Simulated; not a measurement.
# Tb4Sn4Al2, PBE: a self-consistent calculation at fixed positions

Program: an electronic-structure code (development build), plane waves with its own PAW datasets. The cell is a known structure type with other elements put in, at an estimated volume. It was generated, and needn't be a real material.

## Input

Lengths are in Å, energies in eV and positions fractional. Keys for the starting density, mixing and convergence are left out.

```yaml
crystal:
  lattice:
    - [7.343637, 0.0, 0.0]
    - [0.0, 7.343637, 0.0]
    - [0.0, 0.0, 4.489464]
  atoms:
    - { symbol: Tb, position: [0.17662, 0.67662, 0.5] }
    - { symbol: Tb, position: [0.32338, 0.17662, 0.5] }
    - { symbol: Tb, position: [0.82338, 0.32338, 0.5] }
    - { symbol: Tb, position: [0.67662, 0.82338, 0.5] }
    - { symbol: Sn, position: [0.6275, 0.1275, 0.0] }
    - { symbol: Sn, position: [0.8725, 0.6275, 0.0] }
    - { symbol: Sn, position: [0.3725, 0.8725, 0.0] }
    - { symbol: Sn, position: [0.1275, 0.3725, 0.0] }
    - { symbol: Al, position: [0.0, 0.0, 0.0] }
    - { symbol: Al, position: [0.5, 0.5, 0.0] }
kpoints:
  mp_grid: { grid: [3, 3, 4], shift: [0.5, 0.5, 0.5] }
magnetization:
  spin_polarized: false
scf:
  occupations: { method: gaussian, width: 0.1889 }
  lower_state_search: "off"
hamiltonian:
  pseudopotentials: { kind: paw }
  xc: pbe
basis:
  ecutwfc: 420
```

## Result

- Free energy: -64930.9157 eV per cell, -6493.0916 eV per atom (its zero depends on the PAW datasets)
- Energy extrapolated to zero smearing: -64929.7292 eV per cell
- Valence electrons: 138
- k-points at the start of the run: 6
- Spin: not polarised

Electrons near each atom are the smooth valence density's integral over a sphere (radii in Å: Tb 1.40, Sn 1.40, Al 1.40). The spheres may overlap, only waves up to 11 Å⁻¹ are summed, and the values aren't ionic charges.

| Atom | Electrons |
|---|---|
| Tb 1 | 16.91 |
| Tb 2 | 16.91 |
| Tb 3 | 16.91 |
| Tb 4 | 16.91 |
| Sn 5 | 12.54 |
| Sn 6 | 12.54 |
| Sn 7 | 12.54 |
| Sn 8 | 12.54 |
| Al 9 | 1.89 |
| Al 10 | 1.89 |

Long-wave Fourier components of the smooth valence density, as its integral over the cell times exp(-iG·r), in electrons:

| h k l | d, Å | Re | Im |
|---|---|---|---|
| 1 1 0 | 5.193 | -31.0 | 0.00 |
| 1 -1 0 | 5.193 | -31.0 | 0.00 |
| 0 0 1 | 4.489 | -13.6 | 0.00 |
| 0 2 0 | 3.672 | -31.5 | 0.00 |
| 2 0 0 | 3.672 | -31.5 | 0.00 |
| 1 1 1 | 3.396 | -5.89 | 0.00 |
| 1 1 -1 | 3.396 | -5.89 | 0.00 |
| 1 -1 1 | 3.396 | -5.89 | 0.00 |
| 1 -1 -1 | 3.396 | -5.89 | 0.00 |
| 1 2 0 | 3.284 | -9.98 | 0.00 |
| 1 -2 0 | 3.284 | 9.98 | 0.00 |
| 2 1 0 | 3.284 | 9.98 | 0.00 |
| 2 -1 0 | 3.284 | -9.98 | 0.00 |
| 0 2 1 | 2.842 | 26.6 | 0.00 |

This state isn't known to be the ground state.
